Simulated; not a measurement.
# In2Pr2Ag4, PBE: a self-consistent calculation at fixed positions

Program: an electronic-structure code (development build), plane waves with its own PAW datasets. The cell is strained, with displaced atoms. It was generated, and needn't be a real material.

## Input

Lengths are in Å, energies in eV and positions fractional. Keys for the starting density, mixing and convergence are left out.

```yaml
crystal:
  lattice:
    - [-3.526236, -0.022778, 3.571063]
    - [3.486393, -0.046169, 3.531219]
    - [-0.023391, 6.985185, -0.068947]
  atoms:
    - { symbol: In, position: [0.98623, 0.992345, 0.00243] }
    - { symbol: In, position: [0.519904, 0.504661, 0.493674] }
    - { symbol: Pr, position: [0.009989, 0.995562, 0.480503] }
    - { symbol: Pr, position: [0.487804, 0.502169, 0.000959] }
    - { symbol: Ag, position: [0.003179, 0.484997, 0.269595] }
    - { symbol: Ag, position: [0.502811, 0.98939, 0.732159] }
    - { symbol: Ag, position: [0.996166, 0.543411, 0.740908] }
    - { symbol: Ag, position: [0.506952, 0.989596, 0.239406] }
kpoints:
  mp_grid: { grid: [4, 4, 3], shift: [0.5, 0.0, 0.5] }
magnetization:
  spin_polarized: false
scf:
  occupations: { method: fermi_dirac }
  lower_state_search: "off"
hamiltonian:
  pseudopotentials: { kind: paw }
  xc: pbe
basis:
  ecutwfc: 420
```

## Result

- Free energy: -55428.1356 eV per cell, -6928.5170 eV per atom (its zero depends on the PAW datasets)
- Energy extrapolated to zero smearing: -55427.6769 eV per cell
- Valence electrons: 128
- k-points at the start of the run: 24
- Spin: not polarised

Electrons near each atom are the smooth valence density's integral over a sphere (radii in Å: In 1.40, Pr 1.40, Ag 1.40). The spheres may overlap, only waves up to 11 Å⁻¹ are summed, and the values aren't ionic charges.

| Atom | Electrons |
|---|---|
| In 1 | 11.48 |
| In 2 | 11.50 |
| Pr 3 | 10.51 |
| Pr 4 | 10.45 |
| Ag 5 | 18.18 |
| Ag 6 | 18.12 |
| Ag 7 | 18.13 |
| Ag 8 | 18.17 |

Long-wave Fourier components of the smooth valence density, as its integral over the cell times exp(-iG·r), in electrons:

| h k l | d, Å | Re | Im |
|---|---|---|---|
| 0 0 1 | 6.984 | -3.86 | -2.00 |
| 1 0 0 | 5.018 | 0.07 | 1.96 |
| 0 1 0 | 4.961 | 0.61 | 6.17 |
| 1 0 -1 | 4.093 | 1.28 | 0.11 |
| 0 1 -1 | 4.080 | 10.5 | 0.32 |
| 1 0 1 | 4.058 | 0.78 | -1.00 |
| 0 1 1 | 4.010 | -0.24 | -0.38 |
| 1 1 0 | 3.550 | -24.9 | 1.45 |
| 1 -1 0 | 3.506 | -24.4 | -0.29 |
| 0 0 2 | 3.492 | -24.4 | -1.16 |
| 1 1 -1 | 3.190 | 6.91 | 3.73 |
| 1 -1 1 | 3.142 | 8.51 | 1.35 |
| 1 1 1 | 3.140 | -0.91 | 1.96 |
| 1 -1 -1 | 3.125 | -2.56 | 2.89 |

This state isn't known to be the ground state.
